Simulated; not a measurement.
# Si2GeRu2, a composed functional: a self-consistent calculation at fixed positions

Program: an electronic-structure code (development build), plane waves with its own PAW datasets. The cell is a known structure type with other elements put in, at an estimated volume. It was generated, and needn't be a real material.

## Input

Lengths are in Å, energies in eV and positions fractional. Keys for the starting density, mixing and convergence are left out.

```yaml
crystal:
  lattice:
    - [0.0, 3.82531, 0.0]
    - [3.82531, 0.0, 0.0]
    - [1.912655, 1.912655, -5.210418]
  atoms:
    - { symbol: Si, position: [0.3861, 0.3861, 0.2278] }
    - { symbol: Si, position: [0.6139, 0.6139, 0.7722] }
    - { symbol: Ge, position: [0.0, 0.0, 0.0] }
    - { symbol: Ru, position: [0.75, 0.25, 0.5] }
    - { symbol: Ru, position: [0.25, 0.75, 0.5] }
kpoints:
  mp_grid: { grid: [5, 5, 4], shift: [0.5, 0.5, 0.0] }
magnetization:
  spin_polarized: false
scf:
  occupations: { method: methfessel_paxton, width: 0.0838 }
  lower_state_search: "off"
hamiltonian:
  pseudopotentials: { kind: paw }
  xc: { exchange: rpw86, correlation: pbe }
basis:
  ecutwfc: 420
```

## Result

- Free energy: -17463.7845 eV per cell, -3492.7569 eV per atom (its zero depends on the PAW datasets)
- Energy extrapolated to zero smearing: -17463.7837 eV per cell
- Valence electrons: 54
- k-points at the start of the run: 33
- Spin: not polarised

Electrons near each atom are the smooth valence density's integral over a sphere (radii in Å: Si 1.40, Ge 1.40, Ru 1.40). The spheres may overlap, only waves up to 11 Å⁻¹ are summed, and the values aren't ionic charges.

| Atom | Electrons |
|---|---|
| Si 1 | 4.01 |
| Si 2 | 4.01 |
| Ge 3 | 12.62 |
| Ru 4 | 15.57 |
| Ru 5 | 15.57 |

Long-wave Fourier components of the smooth valence density, as its integral over the cell times exp(-iG·r), in electrons:

| h k l | d, Å | Re | Im |
|---|---|---|---|
| 0 0 1 | 5.210 | -14.1 | 0.00 |
| 0 1 0 | 3.591 | 8.04 | 0.00 |
| 0 1 1 | 3.591 | 8.04 | 0.00 |
| 1 0 0 | 3.591 | 8.04 | 0.00 |
| 1 0 1 | 3.591 | 8.04 | 0.00 |
| 1 1 1 | 2.705 | -6.84 | 0.00 |
| 1 -1 0 | 2.705 | -6.84 | 0.00 |
| 0 0 2 | 2.605 | 24.3 | 0.00 |
| 0 1 2 | 2.572 | 9.53 | 0.00 |
| 0 1 -1 | 2.572 | 9.52 | 0.00 |
| 1 0 2 | 2.572 | 9.53 | 0.00 |
| 1 0 -1 | 2.572 | 9.52 | 0.00 |
| 1 1 0 | 2.401 | 23.6 | 0.00 |
| 1 1 2 | 2.401 | 23.6 | 0.00 |

This state isn't known to be the ground state.
